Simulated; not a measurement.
# Ti2S2Fe2O2, a composed functional: a self-consistent calculation at fixed positions

Program: an electronic-structure code (development build), plane waves with its own PAW datasets. The cell is a known structure type with other elements put in, at an estimated volume. It was generated, and needn't be a real material.

## Input

Lengths are in Å, energies in eV and positions fractional. Keys for the starting density, mixing and convergence are left out.

```yaml
crystal:
  lattice:
    - [3.87650432, 0.0, 0.0]
    - [0.0, 3.87650432, 0.0]
    - [0.0, 0.0, 8.7685125]
  atoms:
    - { symbol: Ti, position: [0.75, 0.25, 0.5] }
    - { symbol: Ti, position: [0.25, 0.75, 0.5] }
    - { symbol: S, position: [0.25, 0.25, 0.3442] }
    - { symbol: S, position: [0.75, 0.75, 0.6558] }
    - { symbol: Fe, position: [0.25, 0.75, 0.0] }
    - { symbol: Fe, position: [0.75, 0.25, 0.0] }
    - { symbol: O, position: [0.25, 0.25, 0.9256] }
    - { symbol: O, position: [0.75, 0.75, 0.0744] }
kpoints:
  mp_grid: { grid: [5, 5, 2], shift: [0.0, 0.0, 0.0] }
magnetization:
  spin_polarized: false
scf:
  occupations: { method: fermi_dirac }
  lower_state_search: "off"
hamiltonian:
  pseudopotentials: { kind: paw }
  xc: { exchange: { b88: 0.33, rpbe: 0.67 }, correlation: lyp }
basis:
  ecutwfc: 420
```

## Result

- Free energy: -16936.6136 eV per cell, -2117.0767 eV per atom (its zero depends on the PAW datasets)
- Energy extrapolated to zero smearing: -16936.4005 eV per cell
- Valence electrons: 80
- k-points at the start of the run: 12
- Spin: not polarised

Electrons near each atom are the smooth valence density's integral over a sphere (radii in Å: Ti 1.40, S 1.32, Fe 1.40, O 0.95). The spheres may overlap, only waves up to 11 Å⁻¹ are summed, and the values aren't ionic charges.

| Atom | Electrons |
|---|---|
| Ti 1 | 11.32 |
| Ti 2 | 11.32 |
| S 3 | 5.59 |
| S 4 | 5.59 |
| Fe 5 | 15.67 |
| Fe 6 | 15.67 |
| O 7 | 5.60 |
| O 8 | 5.60 |

Long-wave Fourier components of the smooth valence density, as its integral over the cell times exp(-iG·r), in electrons:

| h k l | d, Å | Re | Im |
|---|---|---|---|
| 0 0 1 | 8.768 | 12.4 | 0.00 |
| 0 0 2 | 4.384 | 48.3 | 0.00 |
| 0 1 1 | 3.546 | -1.10 | 0.00 |
| 0 1 -1 | 3.546 | 1.10 | 0.00 |
| 1 0 1 | 3.546 | -1.10 | 0.00 |
| 1 0 -1 | 3.546 | 1.10 | 0.00 |
| 0 0 3 | 2.923 | 14.0 | 0.00 |
| 0 1 2 | 2.904 | 11.8 | 0.00 |
| 0 1 -2 | 2.904 | -11.8 | 0.00 |
| 1 0 2 | 2.904 | 11.8 | 0.00 |
| 1 0 -2 | 2.904 | -11.8 | 0.00 |
| 1 1 0 | 2.741 | 22.3 | 0.00 |
| 1 -1 0 | 2.741 | -22.3 | 0.00 |
| 1 1 1 | 2.616 | 3.21 | 0.00 |

This state isn't known to be the ground state.
